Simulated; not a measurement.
# WOBr4, r2SCAN: a self-consistent calculation at fixed positions

Program: an electronic-structure code (development build), plane waves with its own PAW datasets. The cell is a known structure type with other elements put in, at an estimated volume. It was generated, and needn't be a real material.

## Input

Lengths are in Å, energies in eV and positions fractional. Keys for the starting density, mixing and convergence are left out.

```yaml
crystal:
  lattice:
    - [0.0, 0.0, 4.16747]
    - [4.423047, -4.423047, 2.083735]
    - [4.423047, 4.423047, -2.083735]
  atoms:
    - { symbol: W, position: [0.0, 0.0, 0.0] }
    - { symbol: O, position: [0.545, 0.0, 0.0] }
    - { symbol: Br, position: [0.3373, 0.8085, 0.3253] }
    - { symbol: Br, position: [0.1458, 0.6747, 0.8085] }
    - { symbol: Br, position: [0.8205, 0.1915, 0.6747] }
    - { symbol: Br, position: [0.012, 0.3253, 0.1915] }
kpoints:
  mp_grid: { grid: [5, 3, 3], shift: [0.5, 0.5, 0.5] }
magnetization:
  spin_polarized: false
scf:
  occupations: { method: methfessel_paxton, width: 0.1197 }
  lower_state_search: "off"
hamiltonian:
  pseudopotentials: { kind: paw }
  xc: r2scan
basis:
  ecutwfc: 500
```

## Result

- Free energy: -22140.0603 eV per cell, -3690.0100 eV per atom (its zero depends on the PAW datasets)
- Energy extrapolated to zero smearing: -22140.0603 eV per cell
- Valence electrons: 48
- k-points at the start of the run: 23
- Spin: not polarised

Electrons near each atom are the smooth valence density's integral over a sphere (radii in Å: W 1.40, O 0.95, Br 1.40). The spheres may overlap, only waves up to 11 Å⁻¹ are summed, and the values aren't ionic charges.

| Atom | Electrons |
|---|---|
| W 1 | 12.60 |
| O 2 | 5.64 |
| Br 3 | 6.16 |
| Br 4 | 6.16 |
| Br 5 | 6.16 |
| Br 6 | 6.16 |

Long-wave Fourier components of the smooth valence density, as its integral over the cell times exp(-iG·r), in electrons:

| h k l | d, Å | Re | Im |
|---|---|---|---|
| 0 0 1 | 6.255 | 16.1 | 0.00 |
| 0 1 0 | 6.255 | 16.1 | 0.00 |
| 0 1 1 | 4.423 | 11.9 | 0.00 |
| 0 1 -1 | 4.423 | 11.9 | 0.00 |
| 1 0 0 | 3.770 | 10.1 | -1.82 |
| 1 0 -1 | 3.770 | 10.1 | -1.82 |
| 1 1 0 | 3.770 | 10.1 | -1.82 |
| 1 1 -1 | 3.770 | 10.1 | -1.82 |
| 0 0 2 | 3.128 | 3.75 | 0.00 |
| 0 2 0 | 3.128 | 3.75 | 0.00 |
| 1 0 1 | 2.869 | 1.87 | 1.66 |
| 1 0 -2 | 2.869 | -5.18 | 5.46 |
| 1 1 1 | 2.869 | -5.18 | 5.46 |
| 1 1 -2 | 2.869 | 1.87 | 1.66 |

This state isn't known to be the ground state.
